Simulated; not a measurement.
# Th2Cl8, revPBE: a self-consistent calculation at fixed positions

Program: an electronic-structure code (development build), plane waves with its own PAW datasets. The cell is strained, with displaced atoms. It was generated, and needn't be a real material.

## Input

Lengths are in Å, energies in eV and positions fractional. Keys for the starting density, mixing and convergence are left out.

```yaml
crystal:
  lattice:
    - [-4.225467, 4.276092, 3.835165]
    - [4.186398, -4.220336, 3.727567]
    - [4.240815, 4.235684, -3.771898]
  atoms:
    - { symbol: Th, position: [0.101167, 0.862597, 0.247012] }
    - { symbol: Th, position: [0.889488, 0.125705, 0.779827] }
    - { symbol: Cl, position: [0.372509, 0.799256, 0.54696] }
    - { symbol: Cl, position: [0.819321, 0.770534, 0.496821] }
    - { symbol: Cl, position: [0.762062, 0.799298, 0.945688] }
    - { symbol: Cl, position: [0.763791, 0.327283, 0.048704] }
    - { symbol: Cl, position: [0.631797, 0.220858, 0.42834] }
    - { symbol: Cl, position: [0.231205, 0.626842, 0.960158] }
    - { symbol: Cl, position: [0.262602, 0.173794, 0.082938] }
    - { symbol: Cl, position: [0.207544, 0.275033, 0.550325] }
kpoints:
  mp_grid: { grid: [3, 3, 3], shift: [0.0, 0.5, 0.0] }
magnetization:
  spin_polarized: false
scf:
  occupations: { method: gaussian, width: 0.0248 }
  lower_state_search: "off"
hamiltonian:
  pseudopotentials: { kind: paw }
  xc: revpbe
basis:
  ecutwfc: 420
```

## Result

- Free energy: -35170.7628 eV per cell, -3517.0763 eV per atom (its zero depends on the PAW datasets)
- Energy extrapolated to zero smearing: -35170.7628 eV per cell
- Valence electrons: 80
- k-points at the start of the run: 14
- Spin: not polarised

Electrons near each atom are the smooth valence density's integral over a sphere (radii in Å: Th 1.40, Cl 1.28). The spheres may overlap, only waves up to 11 Å⁻¹ are summed, and the values aren't ionic charges.

| Atom | Electrons |
|---|---|
| Th 1 | 8.52 |
| Th 2 | 8.54 |
| Cl 3 | 6.27 |
| Cl 4 | 6.36 |
| Cl 5 | 6.37 |
| Cl 6 | 6.27 |
| Cl 7 | 6.21 |
| Cl 8 | 6.24 |
| Cl 9 | 6.31 |
| Cl 10 | 6.25 |

Long-wave Fourier components of the smooth valence density, as its integral over the cell times exp(-iG·r), in electrons:

| h k l | d, Å | Re | Im |
|---|---|---|---|
| 0 0 1 | 5.999 | 1.17 | -0.56 |
| 1 -1 0 | 5.977 | 2.54 | -0.31 |
| 1 0 0 | 5.695 | 10.1 | 0.08 |
| 1 0 -1 | 5.658 | 12.8 | 0.42 |
| 0 1 -1 | 5.612 | -6.58 | -0.59 |
| 0 1 0 | 5.599 | 11.4 | -0.52 |
| 1 -1 1 | 4.255 | -18.8 | 2.66 |
| 1 -1 -1 | 4.213 | 16.9 | -1.10 |
| 1 1 -1 | 3.781 | 1.99 | 1.33 |
| 2 -1 0 | 3.415 | 8.40 | 0.40 |
| 1 0 1 | 3.410 | 0.67 | 1.68 |
| 2 -1 -1 | 3.396 | 0.25 | -0.26 |
| 0 1 -2 | 3.387 | -1.99 | 1.55 |
| 1 0 -2 | 3.386 | 1.64 | 0.34 |

This state isn't known to be the ground state.
